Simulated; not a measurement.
# PbS4CSe, PBE: a self-consistent calculation at fixed positions

Program: an electronic-structure code (development build), plane waves with its own PAW datasets. The cell is a crystal's, with a point defect. It was generated, and needn't be a real material.

## Input

Lengths are in Å, energies in eV and positions fractional. Keys for the starting density, mixing and convergence are left out.

```yaml
crystal:
  lattice:
    - [-0.002167, -0.00219, 4.586785]
    - [6.092692, -6.224897, 2.293423]
    - [5.709279, 5.839319, -2.299168]
  atoms:
    - { symbol: Pb, position: [0.978306, 0.981762, 0.006422] }
    - { symbol: S, position: [0.421376, 0.017382, 0.261293] }
    - { symbol: S, position: [0.553608, 0.268066, 0.986215] }
    - { symbol: S, position: [0.133341, 0.972599, 0.709979] }
    - { symbol: S, position: [0.861014, 0.727659, 0.008458] }
    - { symbol: C, position: [0.750851, 0.495535, 0.491226] }
    - { symbol: Se, position: [0.103065, 0.45382, 0.26647] }
kpoints:
  mp_grid: { grid: [4, 2, 3], shift: [0.5, 0.0, 0.0] }
magnetization:
  spin_polarized: true
scf:
  occupations: { method: fermi_dirac }
hamiltonian:
  pseudopotentials: { kind: paw }
  xc: pbe
total_charge: -1
basis:
  ecutwfc: 420
```

## Result

- Free energy: -21221.8417 eV per cell, -3031.6917 eV per atom (its zero depends on the PAW datasets)
- Energy extrapolated to zero smearing: -21221.7233 eV per cell
- Valence electrons: 59
- k-points at the start of the run: 12
- Spin: collinear
- Total spin moment of the cell: about 3.0 μB

Electrons near each atom are the smooth valence density's integral over a sphere (radii in Å: Pb 1.40, S 1.32, C 1.06, Se 1.40). The spheres may overlap, only waves up to 11 Å⁻¹ are summed, and the values aren't ionic charges. The spin moments are the program's own, from other spheres that don't overlap.

| Atom | Electrons | Spin moment, μB |
|---|---|---|
| Pb 1 | 11.94 | -0.01 |
| S 2 | 5.00 | 0.43 |
| S 3 | 4.91 | 0.60 |
| S 4 | 4.92 | 0.63 |
| S 5 | 5.05 | 0.17 |
| C 6 | 2.91 | 1.22 |
| Se 7 | 14.47 | -0.65 |

Long-wave Fourier components of the smooth valence density, as its integral over the cell times exp(-iG·r), in electrons:

| h k l | d, Å | Re | Im |
|---|---|---|---|
| 0 1 0 | 8.708 | 3.86 | -2.64 |
| 0 0 1 | 8.163 | 16.3 | -15.6 |
| 0 1 -1 | 6.021 | 18.1 | -11.4 |
| 0 1 1 | 5.892 | 8.71 | 14.7 |
| 0 2 0 | 4.354 | 23.2 | 9.76 |
| 1 1 -1 | 4.288 | 3.40 | -7.40 |
| 1 0 0 | 4.285 | 18.0 | -4.02 |
| 1 0 -1 | 4.276 | 13.5 | 9.41 |
| 1 1 0 | 4.273 | -4.75 | 5.70 |
| 0 0 2 | 4.082 | 0.27 | 1.12 |
| 0 2 -1 | 3.877 | -7.74 | 11.9 |
| 0 2 1 | 3.808 | 1.85 | -10.3 |
| 0 1 -2 | 3.727 | 8.21 | 8.87 |
| 0 1 2 | 3.665 | 12.3 | -0.36 |

This state isn't known to be the ground state.
